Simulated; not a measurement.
# EuSn3, PBE: a self-consistent calculation at fixed positions

Program: an electronic-structure code (development build), plane waves with its own PAW datasets. The cell is a known structure type with other elements put in, then strained and with its atoms displaced. It was generated, and needn't be a real material.

## Input

Lengths are in Å, energies in eV and positions fractional. Keys for the starting density, mixing and convergence are left out.

```yaml
crystal:
  lattice:
    - [4.758009, -0.020321, -0.003858]
    - [-0.020321, 4.788102, 0.044413]
    - [-0.003858, 0.044413, 4.835011]
  atoms:
    - { symbol: Eu, position: [0.940643, 0.967978, 0.049789] }
    - { symbol: Sn, position: [0.056166, 0.45777, 0.512234] }
    - { symbol: Sn, position: [0.493, 0.959066, 0.534425] }
    - { symbol: Sn, position: [0.48637, 0.540269, 0.073182] }
kpoints:
  mp_grid: { grid: [4, 4, 4], shift: [0.0, 0.5, 0.0] }
magnetization:
  spin_polarized: false
scf:
  occupations: { method: fermi_dirac }
  lower_state_search: "off"
hamiltonian:
  pseudopotentials: { kind: paw }
  xc: pbe
basis:
  ecutwfc: 420
```

## Result

- Free energy: -26834.1776 eV per cell, -6708.5444 eV per atom (its zero depends on the PAW datasets)
- Energy extrapolated to zero smearing: -26833.7605 eV per cell
- Valence electrons: 59
- k-points at the start of the run: 32
- Spin: not polarised

Electrons near each atom are the smooth valence density's integral over a sphere (radii in Å: Eu 1.40, Sn 1.40). The spheres may overlap, only waves up to 11 Å⁻¹ are summed, and the values aren't ionic charges.

| Atom | Electrons |
|---|---|
| Eu 1 | 14.80 |
| Sn 2 | 12.21 |
| Sn 3 | 12.22 |
| Sn 4 | 12.26 |

Long-wave Fourier components of the smooth valence density, as its integral over the cell times exp(-iG·r), in electrons:

| h k l | d, Å | Re | Im |
|---|---|---|---|
| 0 0 1 | 4.834 | 0.65 | -5.74 |
| 0 1 0 | 4.787 | 2.23 | 5.30 |
| 1 0 0 | 4.758 | 0.58 | -0.38 |
| 0 1 1 | 3.433 | 3.62 | 6.08 |
| 1 0 -1 | 3.394 | 0.50 | 6.85 |
| 1 -1 0 | 3.389 | 2.82 | 11.9 |
| 1 0 1 | 3.389 | 2.88 | 6.13 |
| 0 1 -1 | 3.371 | 0.85 | 2.32 |
| 1 1 0 | 3.361 | 0.15 | 2.40 |
| 1 -1 -1 | 2.794 | 27.4 | 5.76 |
| 1 1 1 | 2.775 | 29.7 | -2.72 |
| 1 -1 1 | 2.757 | 28.9 | -10.1 |
| 1 1 -1 | 2.744 | 26.7 | 12.6 |
| 0 0 2 | 2.417 | 22.6 | -13.5 |

This state isn't known to be the ground state.
